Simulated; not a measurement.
# Ag2YIn, ωPBEh: a self-consistent calculation at fixed positions

Program: an electronic-structure code (development build), plane waves with its own PAW datasets. The cell is strained, with displaced atoms. It was generated, and needn't be a real material.

## Input

Lengths are in Å, energies in eV and positions fractional. Keys for the starting density, mixing and convergence are left out.

```yaml
crystal:
  lattice:
    - [-0.078195, 3.613293, 3.516293]
    - [3.380862, 0.108052, 3.330045]
    - [3.587853, 3.634037, -0.098939]
  atoms:
    - { symbol: Ag, position: [0.224767, 0.230371, 0.253759] }
    - { symbol: Ag, position: [0.723402, 0.723599, 0.801809] }
    - { symbol: "Y", position: [0.501787, 0.525426, 0.512401] }
    - { symbol: In, position: [0.958706, 0.022846, 0.977471] }
kpoints:
  mp_grid: { grid: [3, 3, 3], shift: [0, 0, 0] }
magnetization:
  spin_polarized: false
scf:
  occupations: { method: fermi_dirac }
hamiltonian:
  pseudopotentials: { kind: paw }
  xc: wpbeh
basis:
  ecutwfc: 420
```

## Result

The hybrid ran on the mesh above. Its free energy and density were then corrected to a 4×5×4 mesh, by adding the change that a PBE run showed between the two meshes.

- Free energy: -24632.5312 eV per cell, -6158.1328 eV per atom (its zero depends on the PAW datasets)
- Valence electrons: 62
- k-points at the start of the run: 14
- Spin: not polarised

Electrons near each atom are the smooth valence density's integral over a sphere (radii in Å: Ag 1.40, Y 1.40, In 1.40). The spheres may overlap, only waves up to 11 Å⁻¹ are summed, and the values aren't ionic charges.

| Atom | Electrons |
|---|---|
| Ag 1 | 18.14 |
| Ag 2 | 18.17 |
| Y 3 | 8.83 |
| In 4 | 11.49 |

Long-wave Fourier components of the smooth valence density, as the integral over the cell of the density times exp(-iG·r), in electrons:

| h k l | d, Å | Re | Im |
|---|---|---|---|
| 0 0 1 | 4.190 | 6.94 | 1.11 |
| 1 0 0 | 4.160 | 2.05 | 2.52 |
| 1 1 1 | 4.032 | -1.30 | 3.62 |
| 0 1 0 | 3.871 | 1.89 | -0.33 |
| 1 0 1 | 3.567 | -13.8 | 3.15 |
| 0 1 1 | 3.513 | -13.2 | -0.65 |
| 1 1 0 | 3.463 | -12.1 | -8.49 |
| 1 0 -1 | 2.574 | 31.4 | 8.34 |
| 1 1 2 | 2.552 | 31.1 | 0.27 |
| 2 1 1 | 2.519 | 30.2 | 8.38 |
| 1 -1 0 | 2.457 | 30.9 | 3.37 |
| 0 1 -1 | 2.452 | 29.7 | 4.54 |
| 1 2 1 | 2.371 | 28.9 | 4.76 |
| 0 1 2 | 2.186 | -3.00 | 2.85 |

This state isn't known to be the ground state.
